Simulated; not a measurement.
# SbLi2Au, PBE: a self-consistent calculation at fixed positions

Program: an electronic-structure code (development build), plane waves with its own PAW datasets. The cell is a known structure type with other elements put in, at an estimated volume. It was generated, and needn't be a real material.

## Input

Lengths are in Å, energies in eV and positions fractional. Keys for the starting density, mixing and convergence are left out.

```yaml
crystal:
  lattice:
    - [0.0, 3.308456, 3.308456]
    - [3.308456, 0.0, 3.308456]
    - [3.308456, 3.308456, 0.0]
  atoms:
    - { symbol: Sb, position: [0.0, 0.0, 0.0] }
    - { symbol: Li, position: [0.5, 0.5, 0.5] }
    - { symbol: Li, position: [0.25, 0.25, 0.25] }
    - { symbol: Au, position: [0.75, 0.75, 0.75] }
kpoints:
  mp_grid: { grid: [5, 5, 5], shift: [0.0, 0.0, 0.0] }
magnetization:
  spin_polarized: false
scf:
  occupations: { method: fermi_dirac }
  lower_state_search: "off"
hamiltonian:
  pseudopotentials: { kind: paw }
  xc: pbe
basis:
  ecutwfc: 420
```

## Result

- Free energy: -20045.2968 eV per cell, -5011.3242 eV per atom (its zero depends on the PAW datasets)
- Energy extrapolated to zero smearing: -20045.2833 eV per cell
- Valence electrons: 40
- k-points at the start of the run: 10
- Spin: not polarised

Electrons near each atom are the smooth valence density's integral over a sphere (radii in Å: Sb 1.40, Li 1.40, Au 1.40). The spheres may overlap, only waves up to 11 Å⁻¹ are summed, and the values aren't ionic charges.

| Atom | Electrons |
|---|---|
| Sb 1 | 13.15 |
| Li 2 | 2.62 |
| Li 3 | 2.65 |
| Au 4 | 17.84 |

Long-wave Fourier components of the smooth valence density, as its integral over the cell times exp(-iG·r), in electrons:

| h k l | d, Å | Re | Im |
|---|---|---|---|
| 0 0 1 | 3.820 | 8.49 | 11.9 |
| 0 1 0 | 3.820 | 8.49 | 11.9 |
| 1 0 0 | 3.820 | 8.49 | 11.9 |
| 1 1 1 | 3.820 | 8.49 | -11.9 |
| 0 1 1 | 3.308 | -3.09 | 0.00 |
| 1 0 1 | 3.308 | -3.09 | 0.00 |
| 1 1 0 | 3.308 | -3.09 | 0.00 |
| 0 1 -1 | 2.339 | 19.0 | 0.00 |
| 1 0 -1 | 2.339 | 19.0 | 0.00 |
| 1 1 2 | 2.339 | 19.0 | 0.00 |
| 1 2 1 | 2.339 | 19.0 | 0.00 |
| 1 -1 0 | 2.339 | 19.0 | 0.00 |
| 2 1 1 | 2.339 | 19.0 | 0.00 |
| 0 1 2 | 1.995 | 4.32 | -5.48 |

This state isn't known to be the ground state.
